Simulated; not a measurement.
# Lu2V2O8, r2SCAN: a self-consistent calculation at fixed positions

Program: an electronic-structure code (development build), plane waves with its own PAW datasets. The cell matches entry 9013525 of the Crystallography Open Database, at 0.994 times its volume per atom.

## Input

Lengths are in Å, energies in eV and positions fractional. Keys for the starting density, mixing and convergence are left out.

```yaml
crystal:
  lattice:
    - [-3.512519, 3.512519, 3.13335]
    - [3.512519, -3.512519, 3.13335]
    - [3.512519, 3.512519, -3.13335]
  atoms:
    - { symbol: Lu, position: [0.875, 0.125, 0.75] }
    - { symbol: Lu, position: [0.125, 0.875, 0.25] }
    - { symbol: V, position: [0.625, 0.375, 0.25] }
    - { symbol: V, position: [0.375, 0.625, 0.75] }
    - { symbol: O, position: [0.6427, 0.2066, 0.4361] }
    - { symbol: O, position: [0.2066, 0.2705, 0.5639] }
    - { symbol: O, position: [0.2705, 0.2066, 0.0639] }
    - { symbol: O, position: [0.2066, 0.6427, 0.9361] }
    - { symbol: O, position: [0.3573, 0.7934, 0.5639] }
    - { symbol: O, position: [0.7934, 0.3573, 0.0639] }
    - { symbol: O, position: [0.7295, 0.7934, 0.9361] }
    - { symbol: O, position: [0.7934, 0.7295, 0.4361] }
kpoints:
  mp_grid: { grid: [4, 4, 4], shift: [0.0, 0.0, 0.0] }
magnetization:
  spin_polarized: false
scf:
  occupations: { method: fermi_dirac, width: 0.0105 }
  lower_state_search: "off"
hamiltonian:
  pseudopotentials: { kind: paw }
  xc: r2scan
total_charge: 2
basis:
  ecutwfc: 500
```

## Result

- Free energy: -39902.3119 eV per cell, -3325.1927 eV per atom (its zero depends on the PAW datasets)
- Energy extrapolated to zero smearing: -39902.3084 eV per cell
- Valence electrons: 122
- k-points at the start of the run: 13
- Spin: not polarised

Electrons near each atom are the smooth valence density's integral over a sphere (radii in Å: Lu 1.40, V 1.40, O 0.95). The spheres may overlap, only waves up to 11 Å⁻¹ are summed, and the values aren't ionic charges.

| Atom | Electrons |
|---|---|
| Lu 1 | 22.73 |
| Lu 2 | 22.73 |
| V 3 | 15.13 |
| V 4 | 15.13 |
| O 5 | 5.70 |
| O 6 | 5.70 |
| O 7 | 5.70 |
| O 8 | 5.70 |
| O 9 | 5.70 |
| O 10 | 5.70 |
| O 11 | 5.70 |
| O 12 | 5.70 |

Long-wave Fourier components of the smooth valence density, as its integral over the cell times exp(-iG·r), in electrons:

| h k l | d, Å | Re | Im |
|---|---|---|---|
| 0 1 0 | 4.676 | 12.4 | 0.00 |
| 0 1 -1 | 4.676 | -12.4 | 0.00 |
| 1 0 0 | 4.676 | 12.4 | 0.00 |
| 1 0 -1 | 4.676 | 12.4 | 0.00 |
| 1 -1 1 | 3.513 | -60.9 | 0.00 |
| 1 -1 -1 | 3.513 | 60.9 | 0.00 |
| 0 1 1 | 2.808 | 2.76 | 0.00 |
| 0 1 -2 | 2.808 | -2.76 | 0.00 |
| 1 0 1 | 2.808 | -2.76 | 0.00 |
| 1 0 -2 | 2.808 | -2.76 | 0.00 |
| 1 -2 0 | 2.808 | -2.76 | 0.00 |
| 1 -2 1 | 2.808 | -2.76 | 0.00 |
| 2 -1 0 | 2.808 | -2.76 | 0.00 |
| 2 -1 -1 | 2.808 | 2.76 | 0.00 |

This state isn't known to be the ground state.
